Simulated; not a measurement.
# H4PtNa, r2SCAN: a self-consistent calculation at fixed positions

Program: an electronic-structure code (development build), plane waves with its own PAW datasets. The cell is a crystal's, with a point defect. It was generated, and needn't be a real material.

## Input

Lengths are in Å, energies in eV and positions fractional. Keys for the starting density, mixing and convergence are left out.

```yaml
crystal:
  lattice:
    - [-2.615186, 2.72163, 3.486444]
    - [2.611299, -2.733924, 3.492959]
    - [2.475534, 2.594272, -3.495971]
  atoms:
    - { symbol: H, position: [0.204213, 0.218669, 0.430739] }
    - { symbol: H, position: [0.229305, 0.793532, 0.035058] }
    - { symbol: H, position: [0.781835, 0.799422, 0.568507] }
    - { symbol: H, position: [0.734409, 0.178831, 0.936612] }
    - { symbol: Pt, position: [0.006913, 0.991109, 0.9577] }
    - { symbol: Na, position: [0.274819, 0.770603, 0.531406] }
kpoints:
  mp_grid: { grid: [4, 5, 5], shift: [0.5, 0.5, 0.0] }
magnetization:
  spin_polarized: false
scf:
  occupations: { method: fermi_dirac }
  lower_state_search: "off"
hamiltonian:
  pseudopotentials: { kind: paw }
  xc: r2scan
basis:
  ecutwfc: 500
```

## Result

- Free energy: -14087.5230 eV per cell, -2347.9205 eV per atom (its zero depends on the PAW datasets)
- Energy extrapolated to zero smearing: -14087.4669 eV per cell
- Valence electrons: 31
- k-points at the start of the run: 50
- Spin: not polarised

Electrons near each atom are the smooth valence density's integral over a sphere (radii in Å: H 0.66, Pt 1.40, Na 1.40). The spheres may overlap, only waves up to 11 Å⁻¹ are summed, and the values aren't ionic charges.

| Atom | Electrons |
|---|---|
| H 1 | 0.64 |
| H 2 | 0.68 |
| H 3 | 0.88 |
| H 4 | 0.63 |
| Pt 5 | 17.40 |
| Na 6 | 8.23 |

Long-wave Fourier components of the smooth valence density, as its integral over the cell times exp(-iG·r), in electrons:

| h k l | d, Å | Re | Im |
|---|---|---|---|
| 0 1 -1 | 4.233 | 14.4 | -10.2 |
| 1 0 0 | 4.219 | 13.0 | -7.82 |
| 1 0 -1 | 4.111 | 13.5 | 3.23 |
| 0 1 0 | 4.106 | 15.5 | 8.04 |
| 1 -1 0 | 3.774 | 5.71 | -0.97 |
| 0 0 1 | 3.577 | 5.08 | 4.82 |
| 1 1 -1 | 3.490 | 7.85 | -2.29 |
| 1 -1 1 | 2.655 | 13.3 | -0.05 |
| 0 2 -1 | 2.564 | 15.3 | -1.99 |
| 2 0 -1 | 2.560 | 14.8 | -3.92 |
| 1 -1 -1 | 2.541 | 12.7 | -2.28 |
| 1 1 -2 | 2.502 | 13.8 | -3.73 |
| 1 1 0 | 2.494 | 14.7 | -1.35 |
| 1 -2 1 | 2.277 | 6.91 | -4.84 |

This state isn't known to be the ground state.
